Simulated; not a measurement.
# CoNi2Nb, PBE: a self-consistent calculation at fixed positions

Program: an electronic-structure code (development build), plane waves with its own PAW datasets. The cell is a known structure type with other elements put in, at an estimated volume. It was generated, and needn't be a real material.

## Input

Lengths are in Å, energies in eV and positions fractional. Keys for the starting density, mixing and convergence are left out.

```yaml
crystal:
  lattice:
    - [3.736655, 0.0, 0.0]
    - [0.0, 3.736655, 0.0]
    - [0.0, 0.0, 3.665229]
  atoms:
    - { symbol: Co, position: [0.5, 0.5, 0.0] }
    - { symbol: Ni, position: [0.0, 0.5, 0.5] }
    - { symbol: Ni, position: [0.5, 0.0, 0.5] }
    - { symbol: Nb, position: [0.0, 0.0, 0.0] }
kpoints:
  mp_grid: { grid: [5, 5, 5], shift: [0.5, 0.5, 0.0] }
magnetization:
  spin_polarized: false
scf:
  occupations: { method: gaussian, width: 0.1752 }
  lower_state_search: "off"
hamiltonian:
  pseudopotentials: { kind: paw }
  xc: pbe
basis:
  ecutwfc: 420
```

## Result

- Free energy: -21358.7565 eV per cell, -5339.6891 eV per atom (its zero depends on the PAW datasets)
- Energy extrapolated to zero smearing: -21358.7467 eV per cell
- Valence electrons: 66
- k-points at the start of the run: 18
- Spin: not polarised

Electrons near each atom are the smooth valence density's integral over a sphere (radii in Å: Co 1.39, Ni 1.38, Nb 1.40). The spheres may overlap, only waves up to 11 Å⁻¹ are summed, and the values aren't ionic charges.

| Atom | Electrons |
|---|---|
| Co 1 | 16.86 |
| Ni 2 | 17.91 |
| Ni 3 | 17.91 |
| Nb 4 | 11.43 |

Long-wave Fourier components of the smooth valence density, as its integral over the cell times exp(-iG·r), in electrons:

| h k l | d, Å | Re | Im |
|---|---|---|---|
| 0 1 0 | 3.737 | -5.60 | 0.00 |
| 1 0 0 | 3.737 | -5.60 | 0.00 |
| 0 0 1 | 3.665 | -7.62 | 0.00 |
| 1 1 0 | 2.642 | -7.94 | 0.00 |
| 1 -1 0 | 2.642 | -7.94 | 0.00 |
| 0 1 1 | 2.617 | -5.96 | 0.00 |
| 0 1 -1 | 2.617 | -5.96 | 0.00 |
| 1 0 1 | 2.617 | -5.96 | 0.00 |
| 1 0 -1 | 2.617 | -5.96 | 0.00 |
| 1 1 1 | 2.143 | 36.3 | 0.00 |
| 1 1 -1 | 2.143 | 36.3 | 0.00 |
| 1 -1 1 | 2.143 | 36.3 | 0.00 |
| 1 -1 -1 | 2.143 | 36.3 | 0.00 |
| 0 2 0 | 1.868 | 31.8 | 0.00 |

This state isn't known to be the ground state.
